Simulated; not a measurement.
# Au4Sr2Si4, r2SCAN: a self-consistent calculation at fixed positions

Program: an electronic-structure code (development build), plane waves with its own PAW datasets. The cell is disordered. It was generated, and needn't be a real material.

## Input

Lengths are in Å, energies in eV and positions fractional. Keys for the starting density, mixing and convergence are left out.

```yaml
crystal:
  lattice:
    - [6.149234, 0.234978, 1.083864]
    - [-0.39354, 6.0646, 0.291186]
    - [0.159147, 0.141912, 5.616807]
  atoms:
    - { symbol: Au, position: [0.383793, 0.165089, 0.36701] }
    - { symbol: Au, position: [0.799955, 0.272041, 0.537539] }
    - { symbol: Au, position: [0.636055, 0.050222, 0.95336] }
    - { symbol: Au, position: [0.114725, 0.540881, 0.279576] }
    - { symbol: Sr, position: [0.164539, 0.038136, 0.88629] }
    - { symbol: Sr, position: [0.46752, 0.669608, 0.541021] }
    - { symbol: Si, position: [0.826412, 0.772284, 0.164242] }
    - { symbol: Si, position: [0.749132, 0.401515, 0.119705] }
    - { symbol: Si, position: [0.030161, 0.925196, 0.437132] }
    - { symbol: Si, position: [0.422136, 0.403642, 0.977936] }
kpoints:
  mp_grid: { grid: [3, 3, 4], shift: [0.5, 0.0, 0.0] }
magnetization:
  spin_polarized: false
scf:
  occupations: { method: fermi_dirac }
  lower_state_search: "off"
hamiltonian:
  pseudopotentials: { kind: paw }
  xc: r2scan
basis:
  ecutwfc: 500
```

## Result

- Free energy: -62319.7170 eV per cell, -6231.9717 eV per atom (its zero depends on the PAW datasets)
- Energy extrapolated to zero smearing: -62319.6566 eV per cell
- Valence electrons: 112
- k-points at the start of the run: 19
- Spin: not polarised

Electrons near each atom are the smooth valence density's integral over a sphere (radii in Å: Au 1.40, Sr 1.40, Si 1.40). The spheres may overlap, only waves up to 11 Å⁻¹ are summed, and the values aren't ionic charges.

| Atom | Electrons |
|---|---|
| Au 1 | 18.04 |
| Au 2 | 17.98 |
| Au 3 | 18.11 |
| Au 4 | 18.07 |
| Sr 5 | 8.22 |
| Sr 6 | 8.18 |
| Si 7 | 3.69 |
| Si 8 | 3.57 |
| Si 9 | 3.37 |
| Si 10 | 3.61 |

Long-wave Fourier components of the smooth valence density, as the integral over the cell of the density times exp(-iG·r), in electrons:

| h k l | d, Å | Re | Im |
|---|---|---|---|
| 1 0 0 | 6.116 | -7.78 | 1.58 |
| 0 1 0 | 6.066 | 8.00 | -26.0 |
| 0 0 1 | 5.489 | -12.2 | -17.6 |
| 1 0 1 | 4.575 | -19.9 | -1.43 |
| 1 -1 0 | 4.380 | -26.6 | -0.28 |
| 1 1 0 | 4.237 | -6.26 | 14.9 |
| 0 1 1 | 4.234 | 16.3 | 24.4 |
| 0 1 -1 | 3.924 | 15.5 | -5.45 |
| 1 0 -1 | 3.725 | 12.9 | 9.18 |
| 1 1 1 | 3.723 | 6.47 | 34.3 |
| 1 -1 1 | 3.586 | -2.48 | 8.92 |
| 1 -1 -1 | 3.281 | 10.1 | -1.81 |
| 1 1 -1 | 3.077 | -22.6 | -5.99 |
| 2 0 0 | 3.058 | -6.46 | -5.57 |

This state isn't known to be the ground state.
